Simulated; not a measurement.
# V, a composed functional: a self-consistent calculation at fixed positions

Program: an electronic-structure code (development build), plane waves with its own PAW datasets. The cell is a known structure type with other elements put in, at an estimated volume. It was generated, and needn't be a real material.

## Input

Lengths are in Å, energies in eV and positions fractional. Keys for the starting density, mixing and convergence are left out.

```yaml
crystal:
  lattice:
    - [0.0, 1.988564, 1.988564]
    - [1.988564, 0.0, 1.988564]
    - [1.988564, 1.988564, 0.0]
  atoms:
    - { symbol: V, position: [0.0, 0.0, 0.0] }
kpoints:
  mp_grid: { grid: [8, 8, 8], shift: [0.0, 0.0, 0.0] }
magnetization:
  spin_polarized: false
scf:
  occupations: { method: cold, width: 0.0181 }
  lower_state_search: "off"
hamiltonian:
  pseudopotentials: { kind: paw }
  xc: { exchange: r2scan, correlation: pbe }
basis:
  ecutwfc: 500
```

## Result

- Free energy: -2916.3010 eV per cell, -2916.3010 eV per atom (its zero depends on the PAW datasets)
- Energy extrapolated to zero smearing: -2916.3011 eV per cell
- Valence electrons: 13
- k-points at the start of the run: 29
- Spin: not polarised

Electrons near each atom are the smooth valence density's integral over a sphere (radii in Å: V 1.40). The spheres may overlap, only waves up to 11 Å⁻¹ are summed, and the values aren't ionic charges.

| Atom | Electrons |
|---|---|
| V 1 | 12.10 |

Long-wave Fourier components of the smooth valence density, as its integral over the cell times exp(-iG·r), in electrons:

| h k l | d, Å | Re | Im |
|---|---|---|---|
| 0 1 0 | 2.296 | 6.52 | 0.00 |
| 1 0 0 | 2.296 | 6.52 | 0.00 |
| 0 0 1 | 2.296 | 6.52 | 0.00 |
| 1 1 1 | 2.296 | 6.52 | 0.00 |
| 1 1 0 | 1.989 | 5.57 | 0.00 |
| 0 1 1 | 1.989 | 5.57 | 0.00 |
| 1 0 1 | 1.989 | 5.57 | 0.00 |
| 1 -1 0 | 1.406 | 3.36 | 0.00 |
| 0 1 -1 | 1.406 | 3.36 | 0.00 |
| 1 0 -1 | 1.406 | 3.36 | 0.00 |
| 1 2 1 | 1.406 | 3.36 | 0.00 |
| 2 1 1 | 1.406 | 3.36 | 0.00 |
| 1 1 2 | 1.406 | 3.36 | 0.00 |
| 0 2 1 | 1.199 | 2.21 | 0.00 |

This state isn't known to be the ground state.
